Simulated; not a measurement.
# Cs2Y2Cd2Se6, a composed functional: a self-consistent calculation at fixed positions

Program: an electronic-structure code (development build), plane waves with its own PAW datasets. The cell matches entry 4313788 of the Crystallography Open Database, at 1.019 times its volume per atom.

## Input

Lengths are in Å, energies in eV and positions fractional. Keys for the starting density, mixing and convergence are left out.

```yaml
crystal:
  lattice:
    - [4.265746, 0.0, 0.0]
    - [2.132873, -7.960156, 0.0]
    - [0.0, 0.0, -11.134759]
  atoms:
    - { symbol: Cs, position: [0.74239, 0.51522, 0.75] }
    - { symbol: Cs, position: [0.25761, 0.48478, 0.25] }
    - { symbol: "Y", position: [0.0, 0.0, 0.0] }
    - { symbol: "Y", position: [0.0, 0.0, 0.5] }
    - { symbol: Cd, position: [0.45766, 0.08468, 0.75] }
    - { symbol: Cd, position: [0.54234, 0.91532, 0.25] }
    - { symbol: Se, position: [0.37962, 0.24076, 0.95493] }
    - { symbol: Se, position: [0.62038, 0.75924, 0.45493] }
    - { symbol: Se, position: [0.62038, 0.75924, 0.04507] }
    - { symbol: Se, position: [0.37962, 0.24076, 0.54507] }
    - { symbol: Se, position: [0.05921, 0.88158, 0.75] }
    - { symbol: Se, position: [0.94079, 0.11842, 0.25] }
kpoints:
  mp_grid: { grid: [5, 3, 2], shift: [0.0, 0.0, 0.5] }
magnetization:
  spin_polarized: false
scf:
  occupations: { method: fermi_dirac }
  lower_state_search: "off"
hamiltonian:
  pseudopotentials: { kind: paw }
  xc: { exchange: rpw86, correlation: vwn5 }
basis:
  ecutwfc: 420
```

## Result

- Free energy: -69420.2933 eV per cell, -5785.0244 eV per atom (its zero depends on the PAW datasets)
- Energy extrapolated to zero smearing: -69420.2933 eV per cell
- Valence electrons: 176
- k-points at the start of the run: 8
- Spin: not polarised

Electrons near each atom are the smooth valence density's integral over a sphere (radii in Å: Cs 1.40, Y 1.40, Cd 1.40, Se 1.40). The spheres may overlap, only waves up to 11 Å⁻¹ are summed, and the values aren't ionic charges.

| Atom | Electrons |
|---|---|
| Cs 1 | 6.70 |
| Cs 2 | 6.70 |
| Y 3 | 8.75 |
| Y 4 | 8.75 |
| Cd 5 | 18.87 |
| Cd 6 | 18.87 |
| Se 7 | 15.13 |
| Se 8 | 15.13 |
| Se 9 | 15.13 |
| Se 10 | 15.13 |
| Se 11 | 15.17 |
| Se 12 | 15.17 |

Long-wave Fourier components of the smooth valence density, as its integral over the cell times exp(-iG·r), in electrons:

| h k l | d, Å | Re | Im |
|---|---|---|---|
| 0 1 0 | 7.960 | 62.0 | 0.00 |
| 0 1 1 | 6.476 | 13.6 | 0.00 |
| 0 1 -1 | 6.476 | -13.6 | 0.00 |
| 0 0 2 | 5.567 | -10.9 | 0.00 |
| 0 1 2 | 4.562 | -20.0 | 0.00 |
| 0 1 -2 | 4.562 | -20.0 | 0.00 |
| 1 0 0 | 4.120 | -30.8 | 0.00 |
| 1 1 0 | 4.120 | -30.8 | 0.00 |
| 0 2 0 | 3.980 | -10.8 | 0.00 |
| 1 0 1 | 3.864 | 18.1 | 0.00 |
| 1 0 -1 | 3.864 | -18.1 | 0.00 |
| 1 1 1 | 3.864 | -18.1 | 0.00 |
| 1 1 -1 | 3.864 | 18.1 | 0.00 |
| 0 2 1 | 3.748 | 5.07 | 0.00 |

This state isn't known to be the ground state.
